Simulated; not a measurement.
# Te6PdBi, LDA with spin-orbit coupling: a self-consistent calculation at fixed positions

Program: an electronic-structure code (development build), plane waves with its own PAW datasets. The cell is a known structure type with other elements put in, then strained and with its atoms displaced. It was generated, and needn't be a real material.

## Input

Lengths are in Å, energies in eV and positions fractional. Keys for the starting density, mixing and convergence are left out.

```yaml
crystal:
  lattice:
    - [3.44248, 6.129941, 0.083422]
    - [-3.629133, 6.237705, -0.139067]
    - [0.267327, -4.152165, 6.324565]
  atoms:
    - { symbol: Te, position: [0.234631, 0.616343, 0.747041] }
    - { symbol: Te, position: [0.93476, 0.250301, 0.783932] }
    - { symbol: Te, position: [0.629906, 0.878974, 0.762606] }
    - { symbol: Te, position: [0.760244, 0.344175, 0.189545] }
    - { symbol: Te, position: [0.127189, 0.777129, 0.275368] }
    - { symbol: Te, position: [0.40238, 0.095254, 0.221907] }
    - { symbol: Pd, position: [0.010271, 0.993909, 0.994288], spin: 1, spin_axis: [0.03531, -0.54847, 0.83543] }
    - { symbol: Bi, position: [0.481743, 0.494461, 0.467566] }
kpoints:
  mp_grid: { grid: [3, 3, 3], shift: [0.0, 0.5, 0.0] }
magnetization:
  noncollinear: true
  spin_orbit: true
scf:
  occupations: { method: fermi_dirac }
hamiltonian:
  pseudopotentials: { kind: paw_fr }
  xc: lda
basis:
  ecutwfc: 420
```

## Result

- Free energy: -59947.7866 eV per cell, -7493.4733 eV per atom (its zero depends on the PAW datasets)
- Energy extrapolated to zero smearing: -59947.6529 eV per cell
- Valence electrons: 129
- k-points at the start of the run: 27
- Spin: spinor wavefunctions, with every site's spin moment under 0.01 μB

Electrons near each atom are the smooth valence density's integral over a sphere (radii in Å: Te 1.40, Pd 1.40, Bi 1.40). The spheres may overlap, only waves up to 11 Å⁻¹ are summed, and the values aren't ionic charges.

| Atom | Electrons |
|---|---|
| Te 1 | 14.05 |
| Te 2 | 13.91 |
| Te 3 | 13.98 |
| Te 4 | 14.12 |
| Te 5 | 14.05 |
| Te 6 | 14.03 |
| Pd 7 | 17.55 |
| Bi 8 | 13.06 |

Long-wave Fourier components of the smooth valence density, as its integral over the cell times exp(-iG·r), in electrons:

| h k l | d, Å | Re | Im |
|---|---|---|---|
| 0 0 1 | 6.296 | 12.9 | -0.94 |
| 1 1 -1 | 5.888 | 3.14 | 0.45 |
| 1 0 0 | 5.851 | 7.31 | -4.64 |
| 0 1 0 | 5.797 | 9.21 | -0.49 |
| 0 1 -1 | 5.338 | 36.4 | -5.19 |
| 1 1 0 | 5.154 | 34.6 | -0.14 |
| 1 0 -1 | 4.982 | 31.2 | -0.22 |
| 1 0 1 | 3.818 | 16.5 | 12.8 |
| 1 1 -2 | 3.767 | 20.6 | -5.44 |
| 0 1 1 | 3.655 | 14.2 | -10.0 |
| 1 2 -1 | 3.606 | -10.3 | 1.90 |
| 1 -1 0 | 3.529 | -8.99 | 3.00 |
| 2 1 -1 | 3.513 | -5.51 | 2.96 |
| 0 1 -2 | 3.317 | 6.89 | -2.69 |

This state isn't known to be the ground state.
